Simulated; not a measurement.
# Dy2Si2Eu2, a composed functional: a self-consistent calculation at fixed positions

Program: an electronic-structure code (development build), plane waves with its own PAW datasets. The cell is a known structure type with other elements put in, at an estimated volume. It was generated, and needn't be a real material.

## Input

Lengths are in Å, energies in eV and positions fractional. Keys for the starting density, mixing and convergence are left out.

```yaml
crystal:
  lattice:
    - [2.300886, 3.98525, 0.0]
    - [-2.300886, 3.98525, 0.0]
    - [0.0, 0.0, 9.21638]
  atoms:
    - { symbol: Dy, position: [0.3333, 0.3334, 0.25] }
    - { symbol: Dy, position: [0.6666, 0.6667, 0.75] }
    - { symbol: Si, position: [0.3333, 0.3334, 0.75] }
    - { symbol: Si, position: [0.6666, 0.6667, 0.25] }
    - { symbol: Eu, position: [0.0, 0.0, 0.0] }
    - { symbol: Eu, position: [0.0, 0.0, 0.5] }
kpoints:
  mp_grid: { grid: [5, 5, 2], shift: [0.0, 0.0, 0.0] }
magnetization:
  spin_polarized: false
scf:
  occupations: { method: fermi_dirac }
hamiltonian:
  pseudopotentials: { kind: paw }
  xc: { exchange: r2scan, correlation: pbe }
basis:
  ecutwfc: 500
```

## Result

- Free energy: -40046.3413 eV per cell, -6674.3902 eV per atom (its zero depends on the PAW datasets)
- Energy extrapolated to zero smearing: -40045.8844 eV per cell
- Valence electrons: 82
- k-points at the start of the run: 26 (the crystal's symmetry wasn't imposed)
- Spin: not polarised

Electrons near each atom are the smooth valence density's integral over a sphere (radii in Å: Dy 1.40, Si 1.40, Eu 1.40). The spheres may overlap, only waves up to 11 Å⁻¹ are summed, and the values aren't ionic charges.

| Atom | Electrons |
|---|---|
| Dy 1 | 18.01 |
| Dy 2 | 18.01 |
| Si 3 | 3.42 |
| Si 4 | 3.42 |
| Eu 5 | 14.66 |
| Eu 6 | 14.66 |

Long-wave Fourier components of the smooth valence density, as its integral over the cell times exp(-iG·r), in electrons:

| h k l | d, Å | Re | Im |
|---|---|---|---|
| 0 0 2 | 4.608 | -11.5 | 0.00 |
| 0 1 0 | 3.985 | 6.72 | 0.01 |
| 1 0 0 | 3.985 | 6.72 | -0.01 |
| 1 1 0 | 3.985 | 6.73 | 0.00 |
| 0 1 1 | 3.658 | -21.5 | 0.01 |
| 0 1 -1 | 3.658 | 21.5 | -0.01 |
| 1 0 1 | 3.658 | -21.5 | -0.01 |
| 1 0 -1 | 3.658 | 21.5 | 0.01 |
| 1 1 1 | 3.658 | 21.5 | 0.00 |
| 1 1 -1 | 3.658 | -21.5 | 0.00 |
| 0 1 2 | 3.014 | 33.0 | 0.00 |
| 0 1 -2 | 3.014 | 33.0 | 0.00 |
| 1 0 2 | 3.014 | 33.0 | 0.00 |
| 1 0 -2 | 3.014 | 33.0 | 0.00 |

This state isn't known to be the ground state.
